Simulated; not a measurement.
# PbCsTe3, a composed functional: a self-consistent calculation at fixed positions

Program: an electronic-structure code (development build), plane waves with its own PAW datasets. The cell is a known structure type with other elements put in, at an estimated volume. It was generated, and needn't be a real material.

## Input

Lengths are in Å, energies in eV and positions fractional. Keys for the starting density, mixing and convergence are left out.

```yaml
crystal:
  lattice:
    - [5.583953, 0.0, 0.0]
    - [0.0, 5.583953, 0.0]
    - [0.0, 0.0, 5.583953]
  atoms:
    - { symbol: Pb, position: [0.5, 0.5, 0.5] }
    - { symbol: Cs, position: [0.0, 0.0, 0.0] }
    - { symbol: Te, position: [0.0, 0.5, 0.5] }
    - { symbol: Te, position: [0.5, 0.0, 0.5] }
    - { symbol: Te, position: [0.5, 0.5, 0.0] }
kpoints:
  mp_grid: { grid: [3, 3, 3], shift: [0.5, 0.5, 0.5] }
magnetization:
  spin_polarized: false
scf:
  occupations: { method: fermi_dirac }
  lower_state_search: "off"
hamiltonian:
  pseudopotentials: { kind: paw }
  xc: { exchange: { b88: 0.68, slater: 0.32 }, correlation: lyp }
basis:
  ecutwfc: 420
```

## Result

- Free energy: -38168.1251 eV per cell, -7633.6250 eV per atom (its zero depends on the PAW datasets)
- Energy extrapolated to zero smearing: -38168.0305 eV per cell
- Valence electrons: 71
- k-points at the start of the run: 4
- Spin: not polarised

Electrons near each atom are the smooth valence density's integral over a sphere (radii in Å: Pb 1.40, Cs 1.40, Te 1.40). The spheres may overlap, only waves up to 11 Å⁻¹ are summed, and the values aren't ionic charges.

| Atom | Electrons |
|---|---|
| Pb 1 | 12.25 |
| Cs 2 | 6.69 |
| Te 3 | 14.17 |
| Te 4 | 14.17 |
| Te 5 | 14.17 |

Long-wave Fourier components of the smooth valence density, as its integral over the cell times exp(-iG·r), in electrons:

| h k l | d, Å | Re | Im |
|---|---|---|---|
| 0 0 1 | 5.584 | -18.3 | 0.00 |
| 0 1 0 | 5.584 | -18.3 | 0.00 |
| 1 0 0 | 5.584 | -18.3 | 0.00 |
| 0 1 1 | 3.949 | 2.39 | 0.00 |
| 0 1 -1 | 3.949 | 2.39 | 0.00 |
| 1 0 1 | 3.949 | 2.39 | 0.00 |
| 1 0 -1 | 3.949 | 2.39 | 0.00 |
| 1 1 0 | 3.949 | 2.39 | 0.00 |
| 1 -1 0 | 3.949 | 2.39 | 0.00 |
| 1 1 1 | 3.224 | 25.3 | 0.00 |
| 1 1 -1 | 3.224 | 25.3 | 0.00 |
| 1 -1 1 | 3.224 | 25.3 | 0.00 |
| 1 -1 -1 | 3.224 | 25.3 | 0.00 |
| 0 0 2 | 2.792 | 35.8 | 0.00 |

This state isn't known to be the ground state.
